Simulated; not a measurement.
# As2Mg2O8Cs2, LDA: a self-consistent calculation at fixed positions

Program: an electronic-structure code (development build), plane waves with its own PAW datasets. The cell is a crystal's, with a point defect. It was generated, and needn't be a real material.

## Input

Lengths are in Å, energies in eV and positions fractional. Keys for the starting density, mixing and convergence are left out.

```yaml
crystal:
  lattice:
    - [7.287963, 0.008307, 0.116036]
    - [-0.739091, 8.363974, 0.039309]
    - [-1.517431, -1.652251, 4.498598]
  atoms:
    - { symbol: As, position: [0.858005, 0.274864, 0.121251] }
    - { symbol: As, position: [0.149793, 0.723634, 0.883103] }
    - { symbol: Mg, position: [0.718445, 0.473926, 0.674402] }
    - { symbol: Mg, position: [0.278469, 0.536766, 0.323297] }
    - { symbol: O, position: [0.784575, 0.28227, 0.427688] }
    - { symbol: O, position: [0.213814, 0.719724, 0.558628] }
    - { symbol: O, position: [0.774609, 0.108016, 0.880184] }
    - { symbol: O, position: [0.228319, 0.891612, 0.122673] }
    - { symbol: O, position: [0.766725, 0.437488, 0.044651] }
    - { symbol: O, position: [0.244677, 0.56798, 0.953179] }
    - { symbol: O, position: [0.090507, 0.329237, 0.206778] }
    - { symbol: O, position: [0.497877, 0.502049, 0.501206] }
    - { symbol: Cs, position: [0.709342, 0.85015, 0.277628] }
    - { symbol: Cs, position: [0.300163, 0.143718, 0.714685] }
kpoints:
  mp_grid: { grid: [3, 3, 4], shift: [0.5, 0.0, 0.0] }
magnetization:
  spin_polarized: false
scf:
  occupations: { method: fermi_dirac, width: 0.0441 }
  lower_state_search: "off"
hamiltonian:
  pseudopotentials: { kind: paw }
  xc: lda
basis:
  ecutwfc: 420
```

## Result

- Free energy: -28800.8283 eV per cell, -2057.2020 eV per atom (its zero depends on the PAW datasets)
- Energy extrapolated to zero smearing: -28800.8153 eV per cell
- Valence electrons: 116
- k-points at the start of the run: 19
- Spin: not polarised

Electrons near each atom are the smooth valence density's integral over a sphere (radii in Å: As 1.40, Mg 1.40, O 0.95, Cs 1.40). The spheres may overlap, only waves up to 11 Å⁻¹ are summed, and the values aren't ionic charges.

| Atom | Electrons |
|---|---|
| As 1 | 17.99 |
| As 2 | 16.89 |
| Mg 3 | 10.49 |
| Mg 4 | 10.93 |
| O 5 | 5.69 |
| O 6 | 5.65 |
| O 7 | 6.00 |
| O 8 | 5.95 |
| O 9 | 5.80 |
| O 10 | 5.81 |
| O 11 | 5.86 |
| O 12 | 5.72 |
| Cs 13 | 6.65 |
| Cs 14 | 6.66 |

Long-wave Fourier components of the smooth valence density, as its integral over the cell times exp(-iG·r), in electrons:

| h k l | d, Å | Re | Im |
|---|---|---|---|
| 0 1 0 | 7.875 | -26.2 | -4.33 |
| 1 0 0 | 6.855 | 13.0 | -3.56 |
| 1 -1 0 | 5.733 | -31.5 | 6.20 |
| 1 1 0 | 4.747 | 35.2 | -3.28 |
| 0 1 -1 | 4.667 | 16.7 | -3.98 |
| 0 0 1 | 4.532 | 12.2 | -5.95 |
| 1 0 -1 | 4.530 | 13.4 | 4.77 |
| 1 1 -1 | 4.346 | 11.2 | -5.02 |
| 0 2 0 | 3.938 | -7.21 | 2.80 |
| 1 -2 0 | 3.731 | -5.30 | -2.23 |
| 0 2 -1 | 3.642 | -31.9 | -2.56 |
| 1 -1 -1 | 3.609 | -42.1 | 1.71 |
| 1 -1 1 | 3.504 | 4.35 | 2.37 |
| 0 1 1 | 3.457 | -4.08 | 1.22 |

This state isn't known to be the ground state.
